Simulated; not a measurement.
# GeS4SrLi2, PBE: a self-consistent calculation at fixed positions

Program: an electronic-structure code (development build), plane waves with its own PAW datasets. The cell is strained, with displaced atoms. It was generated, and needn't be a real material.

## Input

Lengths are in Å, energies in eV and positions fractional. Keys for the starting density, mixing and convergence are left out.

```yaml
crystal:
  lattice:
    - [-3.256214, 3.40023, 3.926047]
    - [3.241257, -3.276765, 3.809216]
    - [3.199041, 3.219592, -3.82184]
  atoms:
    - { symbol: Ge, position: [0.507499, 0.510453, 0.015452] }
    - { symbol: S, position: [0.147153, 0.529273, 0.000772] }
    - { symbol: S, position: [0.455923, 0.468986, 0.608356] }
    - { symbol: S, position: [0.518701, 0.14551, 0.989896] }
    - { symbol: S, position: [0.858432, 0.861365, 0.398025] }
    - { symbol: Sr, position: [0.984098, 0.009216, 0.997788] }
    - { symbol: Li, position: [0.752308, 0.231511, 0.503056] }
    - { symbol: Li, position: [0.244558, 0.747031, 0.507527] }
kpoints:
  mp_grid: { grid: [4, 4, 4], shift: [0.5, 0.0, 0.5] }
magnetization:
  spin_polarized: false
scf:
  occupations: { method: fermi_dirac }
  lower_state_search: "off"
hamiltonian:
  pseudopotentials: { kind: paw }
  xc: pbe
basis:
  ecutwfc: 420
```

## Result

- Free energy: -11866.6305 eV per cell, -1483.3288 eV per atom (its zero depends on the PAW datasets)
- Energy extrapolated to zero smearing: -11866.6305 eV per cell
- Valence electrons: 54
- k-points at the start of the run: 32
- Spin: not polarised

Electrons near each atom are the smooth valence density's integral over a sphere (radii in Å: Ge 1.40, S 1.32, Sr 1.40, Li 1.40). The spheres may overlap, only waves up to 11 Å⁻¹ are summed, and the values aren't ionic charges.

| Atom | Electrons |
|---|---|
| Ge 1 | 13.59 |
| S 2 | 5.43 |
| S 3 | 5.42 |
| S 4 | 5.48 |
| S 5 | 5.47 |
| Sr 6 | 7.99 |
| Li 7 | 2.80 |
| Li 8 | 2.88 |

Long-wave Fourier components of the smooth valence density, as its integral over the cell times exp(-iG·r), in electrons:

| h k l | d, Å | Re | Im |
|---|---|---|---|
| 1 0 0 | 5.108 | -7.96 | 0.43 |
| 1 0 -1 | 4.957 | -8.39 | -0.17 |
| 0 1 -1 | 4.950 | -8.33 | -1.40 |
| 0 1 0 | 4.940 | -7.70 | 0.20 |
| 1 -1 0 | 4.655 | 16.2 | 1.82 |
| 0 0 1 | 4.575 | 15.4 | -0.46 |
| 1 1 -1 | 3.866 | 5.93 | -0.56 |
| 1 -1 1 | 3.308 | 9.56 | -0.65 |
| 1 -1 -1 | 3.220 | 9.57 | 1.43 |
| 2 0 -1 | 3.011 | 17.7 | -7.40 |
| 1 1 0 | 2.982 | 17.1 | 7.92 |
| 0 2 -1 | 2.939 | 16.7 | -8.27 |
| 1 1 -2 | 2.925 | 17.0 | 9.66 |
| 2 -1 0 | 2.796 | -4.12 | 6.34 |

This state isn't known to be the ground state.
